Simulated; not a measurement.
# B4P2Fe10, a composed functional: a self-consistent calculation at fixed positions

Program: an electronic-structure code (development build), plane waves with its own PAW datasets. The cell is strained, with displaced atoms. It was generated, and needn't be a real material.

## Input

Lengths are in Å, energies in eV and positions fractional. Keys for the starting density, mixing and convergence are left out.

```yaml
crystal:
  lattice:
    - [0.006269, 5.427614, -0.02428]
    - [5.610346, 0.006269, 0.063623]
    - [2.748352, 2.739822, -5.067042]
  atoms:
    - { symbol: B, position: [0.879652, 0.377308, 0.00323] }
    - { symbol: B, position: [0.38991, 0.111826, 0.002] }
    - { symbol: B, position: [0.127976, 0.640323, 0.996822] }
    - { symbol: B, position: [0.62926, 0.884529, 0.008215] }
    - { symbol: P, position: [0.254134, 0.24819, 0.507032] }
    - { symbol: P, position: [0.7599, 0.744312, 0.509718] }
    - { symbol: Fe, position: [0.988803, 0.995128, 0.021485] }
    - { symbol: Fe, position: [0.505222, 0.513118, 0.983198] }
    - { symbol: Fe, position: [0.808146, 0.33224, 0.733214] }
    - { symbol: Fe, position: [0.335354, 0.474592, 0.705623] }
    - { symbol: Fe, position: [0.465296, 0.95202, 0.735893] }
    - { symbol: Fe, position: [0.962019, 0.806122, 0.735602] }
    - { symbol: Fe, position: [0.687055, 0.522943, 0.278992] }
    - { symbol: Fe, position: [0.205439, 0.703602, 0.279839] }
    - { symbol: Fe, position: [0.999802, 0.19683, 0.288145] }
    - { symbol: Fe, position: [0.513342, 0.023586, 0.28644] }
kpoints:
  mp_grid: { grid: [4, 4, 4], shift: [0.0, 0.5, 0.5] }
magnetization:
  spin_polarized: false
scf:
  occupations: { method: methfessel_paxton, width: 0.0498 }
  lower_state_search: "off"
hamiltonian:
  pseudopotentials: { kind: paw }
  xc: { exchange: rpbe, correlation: lyp }
basis:
  ecutwfc: 420
```

## Result

- Free energy: -47004.6789 eV per cell, -2937.7924 eV per atom (its zero depends on the PAW datasets)
- Energy extrapolated to zero smearing: -47004.6787 eV per cell
- Valence electrons: 182
- k-points at the start of the run: 32
- Spin: not polarised

Electrons near each atom are the smooth valence density's integral over a sphere (radii in Å: B 1.15, P 1.39, Fe 1.40). The spheres may overlap, only waves up to 11 Å⁻¹ are summed, and the values aren't ionic charges.

| Atom | Electrons |
|---|---|
| B 1 | 3.24 |
| B 2 | 3.24 |
| B 3 | 3.22 |
| B 4 | 3.31 |
| P 5 | 5.25 |
| P 6 | 5.51 |
| Fe 7 | 16.52 |
| Fe 8 | 16.57 |
| Fe 9 | 16.42 |
| Fe 10 | 16.26 |
| Fe 11 | 16.39 |
| Fe 12 | 16.35 |
| Fe 13 | 16.36 |
| Fe 14 | 16.35 |
| Fe 15 | 16.16 |
| Fe 16 | 16.32 |

Long-wave Fourier components of the smooth valence density, as its integral over the cell times exp(-iG·r), in electrons:

| h k l | d, Å | Re | Im |
|---|---|---|---|
| 0 0 1 | 5.086 | 10.6 | 0.33 |
| 0 1 0 | 4.961 | -1.66 | 4.83 |
| 0 1 1 | 4.864 | -0.44 | -3.00 |
| 1 0 1 | 4.806 | 0.33 | -0.36 |
| 1 0 0 | 4.771 | -3.66 | 3.51 |
| 1 1 1 | 3.905 | 3.06 | -3.06 |
| 1 -1 0 | 3.896 | 1.93 | -0.56 |
| 1 -1 1 | 3.127 | 20.8 | 2.82 |
| 1 1 0 | 3.112 | 24.8 | -5.70 |
| 1 1 2 | 3.083 | 19.7 | 5.08 |
| 1 -1 -1 | 3.059 | 16.4 | -4.62 |
| 0 1 -1 | 2.932 | 4.17 | 7.07 |
| 1 0 2 | 2.887 | -0.61 | -4.86 |
| 0 1 2 | 2.872 | 1.22 | -1.40 |

This state isn't known to be the ground state.
